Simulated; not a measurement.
# NaTl, r2SCAN: a self-consistent calculation at fixed positions

Program: an electronic-structure code (development build), plane waves with its own PAW datasets. The cell is a known structure type with other elements put in, then strained and with its atoms displaced. It was generated, and needn't be a real material.

## Input

Lengths are in Å, energies in eV and positions fractional. Keys for the starting density, mixing and convergence are left out.

```yaml
crystal:
  lattice:
    - [3.802802, 0.008843, 0.001119]
    - [0.008843, 3.802456, 0.01715]
    - [0.001119, 0.01715, 3.814973]
  atoms:
    - { symbol: Na, position: [0.982575, 0.032774, 0.045809] }
    - { symbol: Tl, position: [0.576563, 0.488529, 0.459694] }
kpoints:
  mp_grid: { grid: [5, 5, 5], shift: [0.0, 0.5, 0.0] }
magnetization:
  spin_polarized: false
scf:
  occupations: { method: fermi_dirac, width: 0.034 }
  lower_state_search: "off"
hamiltonian:
  pseudopotentials: { kind: paw }
  xc: r2scan
basis:
  ecutwfc: 500
```

## Result

- Free energy: -12947.2712 eV per cell, -6473.6356 eV per atom (its zero depends on the PAW datasets)
- Energy extrapolated to zero smearing: -12947.2689 eV per cell
- Valence electrons: 22
- k-points at the start of the run: 63
- Spin: not polarised

Electrons near each atom are the smooth valence density's integral over a sphere (radii in Å: Na 1.40, Tl 1.40). The spheres may overlap, only waves up to 11 Å⁻¹ are summed, and the values aren't ionic charges.

| Atom | Electrons |
|---|---|
| Na 1 | 8.32 |
| Tl 2 | 11.27 |

Long-wave Fourier components of the smooth valence density, as its integral over the cell times exp(-iG·r), in electrons:

| h k l | d, Å | Re | Im |
|---|---|---|---|
| 0 0 1 | 3.815 | -1.39 | -4.22 |
| 1 0 0 | 3.803 | -0.42 | 4.77 |
| 0 1 0 | 3.802 | -1.50 | -2.10 |
| 0 1 1 | 2.705 | 11.4 | -1.05 |
| 1 1 0 | 2.695 | 11.9 | -3.02 |
| 1 0 1 | 2.694 | 12.1 | -2.49 |
| 1 0 -1 | 2.692 | 10.3 | -1.63 |
| 1 -1 0 | 2.683 | 11.1 | -1.22 |
| 0 1 -1 | 2.681 | 12.2 | -0.57 |
| 1 1 1 | 2.208 | 0.84 | -1.45 |
| 1 -1 -1 | 2.200 | 1.61 | 6.50 |
| 1 1 -1 | 2.194 | 2.07 | 3.85 |
| 1 -1 1 | 2.188 | 1.44 | 1.48 |
| 0 0 2 | 1.907 | 7.37 | -1.10 |

This state isn't known to be the ground state.
